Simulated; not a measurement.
# TbSn6Mn6, r2SCAN: a self-consistent calculation at fixed positions

Program: an electronic-structure code (development build), plane waves with its own PAW datasets. The cell is strained, with displaced atoms. It was generated, and needn't be a real material.

## Input

Lengths are in Å, energies in eV and positions fractional. Keys for the starting density, mixing and convergence are left out.

```yaml
crystal:
  lattice:
    - [2.760065, 4.795786, -0.02645]
    - [-2.766699, 4.799616, -0.016154]
    - [-0.0168, -0.040135, 8.99456]
  atoms:
    - { symbol: Tb, position: [0.987406, 0.992752, 0.995611] }
    - { symbol: Sn, position: [0.327728, 0.343023, 0.492233] }
    - { symbol: Sn, position: [0.661618, 0.617853, 0.507093] }
    - { symbol: Sn, position: [0.323713, 0.31803, 0.008557] }
    - { symbol: Sn, position: [0.692359, 0.649588, 0.000722] }
    - { symbol: Sn, position: [0.996389, 0.015694, 0.658222] }
    - { symbol: Sn, position: [0.008944, 0.981309, 0.34417] }
    - { symbol: Mn, position: [0.495504, 0.502515, 0.741368] }
    - { symbol: Mn, position: [0.500171, 0.023297, 0.750867] }
    - { symbol: Mn, position: [0.980755, 0.519971, 0.730197] }
    - { symbol: Mn, position: [0.014775, 0.493978, 0.249599] }
    - { symbol: Mn, position: [0.520134, 0.019569, 0.248022] }
    - { symbol: Mn, position: [0.460476, 0.545608, 0.265385] }
kpoints:
  mp_grid: { grid: [4, 4, 2], shift: [0.0, 0.5, 0.5] }
magnetization:
  spin_polarized: false
scf:
  occupations: { method: fermi_dirac }
  lower_state_search: standard
hamiltonian:
  pseudopotentials: { kind: paw }
  xc: r2scan
basis:
  ecutwfc: 500
```

## Result

- Free energy: -69600.8589 eV per cell, -5353.9122 eV per atom (its zero depends on the PAW datasets)
- Energy extrapolated to zero smearing: -69600.4163 eV per cell
- Valence electrons: 193
- k-points at the start of the run: 16
- Spin: not polarised

Electrons near each atom are the smooth valence density's integral over a sphere (radii in Å: Tb 1.40, Sn 1.40, Mn 1.40). The spheres may overlap, only waves up to 11 Å⁻¹ are summed, and the values aren't ionic charges.

| Atom | Electrons |
|---|---|
| Tb 1 | 16.83 |
| Sn 2 | 12.45 |
| Sn 3 | 12.47 |
| Sn 4 | 12.45 |
| Sn 5 | 12.40 |
| Sn 6 | 12.38 |
| Sn 7 | 12.40 |
| Mn 8 | 14.52 |
| Mn 9 | 14.40 |
| Mn 10 | 14.51 |
| Mn 11 | 14.53 |
| Mn 12 | 14.46 |
| Mn 13 | 14.59 |

Long-wave Fourier components of the smooth valence density, as its integral over the cell times exp(-iG·r), in electrons:

| h k l | d, Å | Re | Im |
|---|---|---|---|
| 0 0 1 | 8.994 | -0.28 | -0.29 |
| 1 1 0 | 4.798 | -8.33 | 5.45 |
| 0 1 0 | 4.792 | -13.5 | -0.47 |
| 1 0 0 | 4.786 | -7.99 | -0.61 |
| 0 0 2 | 4.497 | -26.1 | -2.50 |
| 1 1 -1 | 4.249 | -6.82 | 1.52 |
| 1 0 -1 | 4.239 | 10.8 | 2.15 |
| 0 1 -1 | 4.231 | 7.21 | 0.25 |
| 0 1 1 | 4.227 | 11.6 | 0.84 |
| 1 1 1 | 4.217 | 0.55 | 3.25 |
| 1 0 1 | 4.212 | -0.81 | 2.39 |
| 1 1 -2 | 3.296 | 12.6 | -9.68 |
| 1 0 -2 | 3.290 | 9.34 | 4.81 |
| 0 1 -2 | 3.281 | 8.04 | -5.98 |

This state isn't known to be the ground state.
